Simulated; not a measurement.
# Mn2Rb6S4, r2SCAN: a self-consistent calculation at fixed positions

Program: an electronic-structure code (development build), plane waves with its own PAW datasets. The cell is a known structure type with other elements put in, then strained and with its atoms displaced. It was generated, and needn't be a real material.

## Input

Lengths are in Å, energies in eV and positions fractional. Keys for the starting density, mixing and convergence are left out.

```yaml
crystal:
  lattice:
    - [-0.2215, 0.003741, 7.731803]
    - [7.333259, 0.259768, -0.204926]
    - [4.033503, 7.402359, -3.964952]
  atoms:
    - { symbol: Mn, position: [0.987136, 0.027087, 0.983556] }
    - { symbol: Mn, position: [0.486861, 0.983149, 0.998834] }
    - { symbol: Rb, position: [0.248389, 0.49451, 0.010406] }
    - { symbol: Rb, position: [0.757538, 0.498945, 0.006881] }
    - { symbol: S, position: [0.151376, 0.151576, 0.260056] }
    - { symbol: S, position: [0.873046, 0.868222, 0.737185] }
    - { symbol: S, position: [0.374576, 0.391825, 0.740482] }
    - { symbol: S, position: [0.638463, 0.595756, 0.263322] }
    - { symbol: Rb, position: [0.49385, 0.762797, 0.446082] }
    - { symbol: Rb, position: [0.014376, 0.240846, 0.530548] }
    - { symbol: Rb, position: [0.541308, 0.257608, 0.530657] }
    - { symbol: Rb, position: [0.982892, 0.743215, 0.469597] }
kpoints:
  mp_grid: { grid: [3, 3, 3], shift: [0.0, 0.0, 0.5] }
magnetization:
  spin_polarized: false
scf:
  occupations: { method: fermi_dirac, width: 0.0887 }
  lower_state_search: "off"
hamiltonian:
  pseudopotentials: { kind: paw }
  xc: r2scan
basis:
  ecutwfc: 500
```

## Result

- Free energy: -31100.0749 eV per cell, -2591.6729 eV per atom (its zero depends on the PAW datasets)
- Energy extrapolated to zero smearing: -31100.0578 eV per cell
- Valence electrons: 108
- k-points at the start of the run: 14
- Spin: not polarised

Electrons near each atom are the smooth valence density's integral over a sphere (radii in Å: Mn 1.40, Rb 1.40, S 1.32). The spheres may overlap, only waves up to 11 Å⁻¹ are summed, and the values aren't ionic charges.

| Atom | Electrons |
|---|---|
| Mn 1 | 13.71 |
| Mn 2 | 13.80 |
| Rb 3 | 7.52 |
| Rb 4 | 7.49 |
| S 5 | 5.26 |
| S 6 | 5.26 |
| S 7 | 5.25 |
| S 8 | 5.34 |
| Rb 9 | 7.50 |
| Rb 10 | 7.52 |
| Rb 11 | 7.52 |
| Rb 12 | 7.50 |

Long-wave Fourier components of the smooth valence density, as its integral over the cell times exp(-iG·r), in electrons:

| h k l | d, Å | Re | Im |
|---|---|---|---|
| 0 0 1 | 7.261 | 11.9 | -0.32 |
| 1 0 0 | 6.830 | 0.23 | 1.45 |
| 1 0 -1 | 6.807 | 0.69 | -4.57 |
| 0 1 1 | 6.723 | 17.0 | 1.97 |
| 0 1 0 | 6.352 | 10.9 | -1.94 |
| 1 -1 -1 | 5.466 | -0.41 | 2.40 |
| 1 1 0 | 5.165 | -0.72 | -3.71 |
| 1 -1 -2 | 4.476 | -17.1 | 1.05 |
| 1 1 1 | 4.317 | -18.3 | -0.29 |
| 1 -1 0 | 4.266 | 15.6 | 2.56 |
| 0 1 2 | 4.174 | 4.20 | 2.47 |
| 1 0 1 | 4.109 | -0.66 | 0.74 |
| 1 1 -1 | 4.108 | 16.0 | -6.07 |
| 1 0 -2 | 4.094 | 1.45 | 0.93 |

This state isn't known to be the ground state.
